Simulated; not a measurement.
# Cd4P6Br2, PBE: a self-consistent calculation at fixed positions

Program: an electronic-structure code (development build), plane waves with its own PAW datasets. The cell is a known structure type with other elements put in, then strained and with its atoms displaced. It was generated, and needn't be a real material.

## Input

Lengths are in Å, energies in eV and positions fractional. Keys for the starting density, mixing and convergence are left out.

```yaml
crystal:
  lattice:
    - [4.092397, 4.555018, -0.0225]
    - [3.973253, -4.4498, -0.080242]
    - [1.34408, -0.029488, -7.313113]
  atoms:
    - { symbol: Cd, position: [0.137361, 0.859149, 0.998159] }
    - { symbol: Cd, position: [0.880741, 0.118211, 0.496527] }
    - { symbol: Cd, position: [0.659734, 0.367941, 0.917599] }
    - { symbol: Cd, position: [0.355406, 0.642526, 0.423864] }
    - { symbol: P, position: [0.183873, 0.107475, 0.664635] }
    - { symbol: P, position: [0.120602, 0.173318, 0.167701] }
    - { symbol: P, position: [0.048533, 0.443176, 0.957013] }
    - { symbol: P, position: [0.469952, 0.029461, 0.437196] }
    - { symbol: P, position: [0.414876, 0.338824, 0.237163] }
    - { symbol: P, position: [0.353779, 0.44727, 0.736426] }
    - { symbol: Br, position: [0.622411, 0.861175, 0.94043] }
    - { symbol: Br, position: [0.851907, 0.596665, 0.411201] }
kpoints:
  mp_grid: { grid: [3, 3, 3], shift: [0.0, 0.0, 0.5] }
magnetization:
  spin_polarized: false
scf:
  occupations: { method: fermi_dirac }
  lower_state_search: "off"
hamiltonian:
  pseudopotentials: { kind: paw }
  xc: pbe
basis:
  ecutwfc: 420
```

## Result

- Free energy: -43120.7070 eV per cell, -3593.3922 eV per atom (its zero depends on the PAW datasets)
- Energy extrapolated to zero smearing: -43120.7066 eV per cell
- Valence electrons: 124
- k-points at the start of the run: 14
- Spin: not polarised

Electrons near each atom are the smooth valence density's integral over a sphere (radii in Å: Cd 1.40, P 1.39, Br 1.40). The spheres may overlap, only waves up to 11 Å⁻¹ are summed, and the values aren't ionic charges.

| Atom | Electrons |
|---|---|
| Cd 1 | 18.81 |
| Cd 2 | 18.81 |
| Cd 3 | 18.82 |
| Cd 4 | 18.94 |
| P 5 | 4.58 |
| P 6 | 4.91 |
| P 7 | 4.71 |
| P 8 | 4.61 |
| P 9 | 4.81 |
| P 10 | 4.62 |
| Br 11 | 6.06 |
| Br 12 | 6.06 |

Long-wave Fourier components of the smooth valence density, as its integral over the cell times exp(-iG·r), in electrons:

| h k l | d, Å | Re | Im |
|---|---|---|---|
| 0 0 1 | 7.295 | 0.25 | -1.09 |
| 1 0 0 | 6.028 | 2.02 | -5.06 |
| 0 1 0 | 5.861 | -0.43 | -2.29 |
| 1 0 1 | 4.999 | -9.65 | -0.95 |
| 0 1 1 | 4.951 | 7.17 | 1.91 |
| 1 -1 0 | 4.501 | -3.66 | 0.94 |
| 1 0 -1 | 4.359 | 10.5 | 0.57 |
| 0 1 -1 | 4.264 | -11.2 | 2.05 |
| 1 1 0 | 3.956 | 47.9 | -4.01 |
| 1 -1 -1 | 3.853 | -13.0 | -46.1 |
| 1 -1 1 | 3.808 | 5.91 | -46.4 |
| 1 1 1 | 3.799 | -0.13 | 0.33 |
| 0 0 2 | 3.647 | 47.4 | 30.2 |
| 0 1 2 | 3.332 | 5.46 | -8.89 |

This state isn't known to be the ground state.
